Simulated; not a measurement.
# Gd4Se4O4, PBE: a self-consistent calculation at fixed positions

Program: an electronic-structure code (development build), plane waves with its own PAW datasets. The cell is a known structure type with other elements put in, at an estimated volume. It was generated, and needn't be a real material.

## Input

Lengths are in Å, energies in eV and positions fractional. Keys for the starting density, mixing and convergence are left out.

```yaml
crystal:
  lattice:
    - [4.16291701, 0.0, 0.0]
    - [0.0, 8.32583403, 0.0]
    - [0.0, 0.0, 7.26728958]
  atoms:
    - { symbol: Gd, position: [0.25, 0.125, 0.20055], spin: 7.0 }
    - { symbol: Gd, position: [0.25, 0.625, 0.20055], spin: 7.0 }
    - { symbol: Gd, position: [0.75, 0.375, 0.79945], spin: 7.0 }
    - { symbol: Gd, position: [0.75, 0.875, 0.79945], spin: 7.0 }
    - { symbol: Se, position: [0.25, 0.125, 0.635], spin: 0.0 }
    - { symbol: Se, position: [0.25, 0.625, 0.635], spin: 0.0 }
    - { symbol: Se, position: [0.75, 0.375, 0.365], spin: 0.0 }
    - { symbol: Se, position: [0.75, 0.875, 0.365], spin: 0.0 }
    - { symbol: O, position: [0.75, 0.125, 0.0], spin: 0.0 }
    - { symbol: O, position: [0.75, 0.625, 0.0], spin: 0.0 }
    - { symbol: O, position: [0.25, 0.375, 0.0], spin: 0.0 }
    - { symbol: O, position: [0.25, 0.875, 0.0], spin: 0.0 }
kpoints:
  mp_grid: { grid: [4, 2, 3], shift: [0.0, 0.5, 0.0] }
magnetization:
  spin_polarized: true
scf:
  occupations: { method: fermi_dirac, width: 0.0158 }
hamiltonian:
  pseudopotentials: { kind: paw }
  xc: pbe
basis:
  ecutwfc: 420
```

## Result

- Free energy: -61489.0814 eV per cell, -5124.0901 eV per atom (its zero depends on the PAW datasets)
- Energy extrapolated to zero smearing: -61489.0775 eV per cell
- Valence electrons: 160
- k-points at the start of the run: 6
- Spin: collinear
- Total spin moment of the cell: about 24.5 μB

Electrons near each atom are the smooth valence density's integral over a sphere (radii in Å: Gd 1.40, Se 1.40, O 0.95). The spheres may overlap, only waves up to 11 Å⁻¹ are summed, and the values aren't ionic charges. The spin moments are the program's own, from other spheres that don't overlap.

| Atom | Electrons | Spin moment, μB |
|---|---|---|
| Gd 1 | 15.52 | 6.84 |
| Gd 2 | 15.52 | 6.84 |
| Gd 3 | 15.52 | 6.84 |
| Gd 4 | 15.52 | 6.84 |
| Se 5 | 14.87 | -0.49 |
| Se 6 | 14.87 | -0.49 |
| Se 7 | 14.87 | -0.49 |
| Se 8 | 14.87 | -0.49 |
| O 9 | 5.51 | -0.24 |
| O 10 | 5.51 | -0.24 |
| O 11 | 5.51 | -0.24 |
| O 12 | 5.51 | -0.24 |

Long-wave Fourier components of the smooth valence density, as its integral over the cell times exp(-iG·r), in electrons:

| h k l | d, Å | Re | Im |
|---|---|---|---|
| 0 0 1 | 7.267 | 3.42 | 0.00 |
| 0 0 2 | 3.634 | -24.8 | 0.00 |
| 0 2 1 | 3.612 | -9.02 | 0.00 |
| 0 2 -1 | 3.612 | 9.02 | 0.00 |
| 1 0 1 | 3.612 | -9.03 | 0.00 |
| 1 0 -1 | 3.612 | 9.03 | 0.00 |
| 1 2 0 | 2.944 | -65.9 | 0.00 |
| 1 -2 0 | 2.944 | 65.9 | 0.00 |
| 0 2 2 | 2.737 | -62.7 | 0.00 |
| 0 2 -2 | 2.737 | 62.7 | 0.00 |
| 1 0 2 | 2.737 | -62.7 | 0.00 |
| 1 0 -2 | 2.737 | 62.7 | 0.00 |
| 1 2 1 | 2.728 | 32.1 | 0.00 |
| 1 2 -1 | 2.728 | 32.1 | 0.00 |

This state isn't known to be the ground state.
